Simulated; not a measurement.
# Ca8, PBE: a self-consistent calculation at fixed positions

Program: an electronic-structure code (development build), plane waves with its own PAW datasets. The cell is disordered. It was generated, and needn't be a real material.

## Input

Lengths are in Å, energies in eV and positions fractional. Keys for the starting density, mixing and convergence are left out.

```yaml
crystal:
  lattice:
    - [6.577884, -0.251008, -0.182535]
    - [1.096688, 7.237946, -1.545851]
    - [-0.765035, -0.221402, 7.750294]
  atoms:
    - { symbol: Ca, position: [0.579693, 0.674707, 0.058057] }
    - { symbol: Ca, position: [0.345685, 0.147178, 0.131008] }
    - { symbol: Ca, position: [0.458773, 0.851556, 0.658651] }
    - { symbol: Ca, position: [0.07462, 0.53049, 0.892397] }
    - { symbol: Ca, position: [0.875849, 0.553514, 0.443031] }
    - { symbol: Ca, position: [0.882651, 0.053275, 0.292128] }
    - { symbol: Ca, position: [0.477248, 0.345975, 0.600972] }
    - { symbol: Ca, position: [0.947551, 0.052394, 0.762322] }
kpoints:
  mp_grid: { grid: [3, 3, 3], shift: [0.5, 0.5, 0.0] }
magnetization:
  spin_polarized: false
scf:
  occupations: { method: fermi_dirac }
  lower_state_search: "off"
hamiltonian:
  pseudopotentials: { kind: paw }
  xc: pbe
basis:
  ecutwfc: 420
```

## Result

- Free energy: -14533.0512 eV per cell, -1816.6314 eV per atom (its zero depends on the PAW datasets)
- Energy extrapolated to zero smearing: -14532.8631 eV per cell
- Valence electrons: 80
- k-points at the start of the run: 14
- Spin: not polarised

Electrons near each atom are the smooth valence density's integral over a sphere (radii in Å: Ca 1.40). The spheres may overlap, only waves up to 11 Å⁻¹ are summed, and the values aren't ionic charges.

| Atom | Electrons |
|---|---|
| Ca 1 | 8.35 |
| Ca 2 | 8.33 |
| Ca 3 | 8.33 |
| Ca 4 | 8.33 |
| Ca 5 | 8.33 |
| Ca 6 | 8.33 |
| Ca 7 | 8.34 |
| Ca 8 | 8.34 |

Long-wave Fourier components of the smooth valence density, as its integral over the cell times exp(-iG·r), in electrons:

| h k l | d, Å | Re | Im |
|---|---|---|---|
| 0 0 1 | 7.511 | -0.67 | 5.77 |
| 0 1 0 | 7.221 | 1.22 | -0.52 |
| 1 0 0 | 6.509 | -0.95 | 4.30 |
| 0 1 -1 | 5.957 | 4.25 | 6.46 |
| 1 0 -1 | 5.181 | -5.40 | -6.91 |
| 1 1 0 | 5.061 | -5.57 | -3.86 |
| 1 1 -1 | 4.769 | -3.75 | -7.67 |
| 1 0 1 | 4.692 | 5.56 | -8.54 |
| 0 1 1 | 4.682 | -2.88 | 0.35 |
| 1 -1 0 | 4.636 | 6.65 | 2.74 |
| 1 -1 1 | 4.096 | -2.50 | 0.74 |
| 1 -1 -1 | 3.810 | 8.43 | 12.3 |
| 1 1 1 | 3.791 | -7.01 | 1.41 |
| 0 0 2 | 3.756 | -2.11 | -7.92 |

This state isn't known to be the ground state.
